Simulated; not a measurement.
# Pt2TmSi2, PBE: a self-consistent calculation at fixed positions

Program: an electronic-structure code (development build), plane waves with its own PAW datasets. The cell is a known structure type with other elements put in, at an estimated volume. It was generated, and needn't be a real material.

## Input

Lengths are in Å, energies in eV and positions fractional. Keys for the starting density, mixing and convergence are left out.

```yaml
crystal:
  lattice:
    - [0.0, 4.197957, 0.0]
    - [4.197957, 0.0, 0.0]
    - [2.098979, 2.098979, -4.939567]
  atoms:
    - { symbol: Pt, position: [0.75, 0.25, 0.5] }
    - { symbol: Pt, position: [0.25, 0.75, 0.5] }
    - { symbol: Tm, position: [0.0, 0.0, 0.0] }
    - { symbol: Si, position: [0.375, 0.375, 0.25] }
    - { symbol: Si, position: [0.625, 0.625, 0.75] }
kpoints:
  mp_grid: { grid: [5, 5, 4], shift: [0.0, 0.0, 0.5] }
magnetization:
  spin_polarized: false
scf:
  occupations: { method: fermi_dirac }
  lower_state_search: "off"
hamiltonian:
  pseudopotentials: { kind: paw }
  xc: pbe
basis:
  ecutwfc: 420
```

## Result

- Free energy: -39233.8417 eV per cell, -7846.7683 eV per atom (its zero depends on the PAW datasets)
- Energy extrapolated to zero smearing: -39233.6333 eV per cell
- Valence electrons: 67
- k-points at the start of the run: 30
- Spin: not polarised

Electrons near each atom are the smooth valence density's integral over a sphere (radii in Å: Pt 1.40, Tm 1.40, Si 1.40). The spheres may overlap, only waves up to 11 Å⁻¹ are summed, and the values aren't ionic charges.

| Atom | Electrons |
|---|---|
| Pt 1 | 17.25 |
| Pt 2 | 17.25 |
| Tm 3 | 20.85 |
| Si 4 | 3.80 |
| Si 5 | 3.80 |

Long-wave Fourier components of the smooth valence density, as its integral over the cell times exp(-iG·r), in electrons:

| h k l | d, Å | Re | Im |
|---|---|---|---|
| 0 0 1 | 4.940 | -10.0 | 0.00 |
| 1 0 0 | 3.864 | 15.2 | 0.00 |
| 0 1 0 | 3.864 | 15.2 | 0.00 |
| 0 1 1 | 3.864 | 15.2 | 0.00 |
| 1 0 1 | 3.864 | 15.2 | 0.00 |
| 1 1 1 | 2.968 | -3.82 | 0.00 |
| 1 -1 0 | 2.968 | -3.82 | 0.00 |
| 0 1 2 | 2.591 | 15.2 | 0.00 |
| 1 0 2 | 2.591 | 15.2 | 0.00 |
| 1 0 -1 | 2.591 | 15.2 | 0.00 |
| 0 1 -1 | 2.591 | 15.2 | 0.00 |
| 1 1 0 | 2.544 | 32.4 | 0.00 |
| 1 1 2 | 2.544 | 32.4 | 0.00 |
| 1 -1 1 | 2.544 | 32.4 | 0.00 |

This state isn't known to be the ground state.
